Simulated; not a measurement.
# PbTiO3, a composed functional: a self-consistent calculation at fixed positions

Program: an electronic-structure code (development build), plane waves with its own PAW datasets. The cell is a slab in vacuum. It was generated, and needn't be a real material.

## Input

Lengths are in Å, energies in eV and positions fractional. Keys for the starting density, mixing and convergence are left out.

```yaml
crystal:
  lattice:
    - [3.977519, 0.0, 0.0]
    - [-0.01, 3.99267, 0.0]
    - [0.0, 0.0, 19.35397174]
  atoms:
    - { symbol: Pb, position: [0.944816, 0.038387, 0.44165231] }
    - { symbol: Ti, position: [0.44618, 0.458909, 0.56081366] }
    - { symbol: O, position: [0.990443, 0.495591, 0.55554031] }
    - { symbol: O, position: [0.507011, 0.02674, 0.54469734] }
    - { symbol: O, position: [0.47198, 0.469052, 0.43918634] }
kpoints:
  mp_grid: { grid: [5, 5, 1], shift: [0.0, 0.0, 0.0] }
magnetization:
  spin_polarized: false
scf:
  occupations: { method: fermi_dirac }
  lower_state_search: "off"
hamiltonian:
  pseudopotentials: { kind: paw }
  xc: { exchange: b88, correlation: pbe }
efield:
  axis: 3
  dipole_correction: true
  amplitude: -0.025
basis:
  ecutwfc: 420
```

## Result

- Free energy: -16162.3153 eV per cell, -3232.4631 eV per atom (its zero depends on the PAW datasets)
- Energy extrapolated to zero smearing: -16162.3151 eV per cell
- Valence electrons: 44
- k-points at the start of the run: 13
- Spin: not polarised

Electrons near each atom are the smooth valence density's integral over a sphere (radii in Å: Pb 1.40, Ti 1.40, O 0.95). The spheres may overlap, only waves up to 11 Å⁻¹ are summed, and the values aren't ionic charges.

| Atom | Electrons |
|---|---|
| Pb 1 | 11.71 |
| Ti 2 | 11.61 |
| O 3 | 5.65 |
| O 4 | 5.66 |
| O 5 | 5.45 |

Long-wave Fourier components of the smooth valence density, as its integral over the cell times exp(-iG·r), in electrons:

| h k l | d, Å | Re | Im |
|---|---|---|---|
| 0 0 1 | 19.354 | -40.7 | 0.93 |
| 0 0 2 | 9.677 | 31.6 | -1.91 |
| 0 0 3 | 6.451 | -18.8 | 2.91 |
| 0 0 4 | 4.838 | 5.07 | -3.82 |
| 0 1 0 | 3.993 | -4.32 | -6.45 |
| 1 0 0 | 3.978 | -4.30 | -0.09 |
| 0 1 1 | 3.910 | 3.82 | 1.36 |
| 0 1 -1 | 3.910 | 3.90 | 10.6 |
| 1 0 1 | 3.896 | 5.70 | -3.63 |
| 1 0 -1 | 3.896 | 2.44 | 3.75 |
| 0 0 5 | 3.871 | 7.11 | 4.42 |
| 0 1 2 | 3.691 | -2.51 | 3.63 |
| 0 1 -2 | 3.691 | -2.63 | -12.9 |
| 1 0 2 | 3.679 | -6.33 | 6.73 |

This state isn't known to be the ground state.
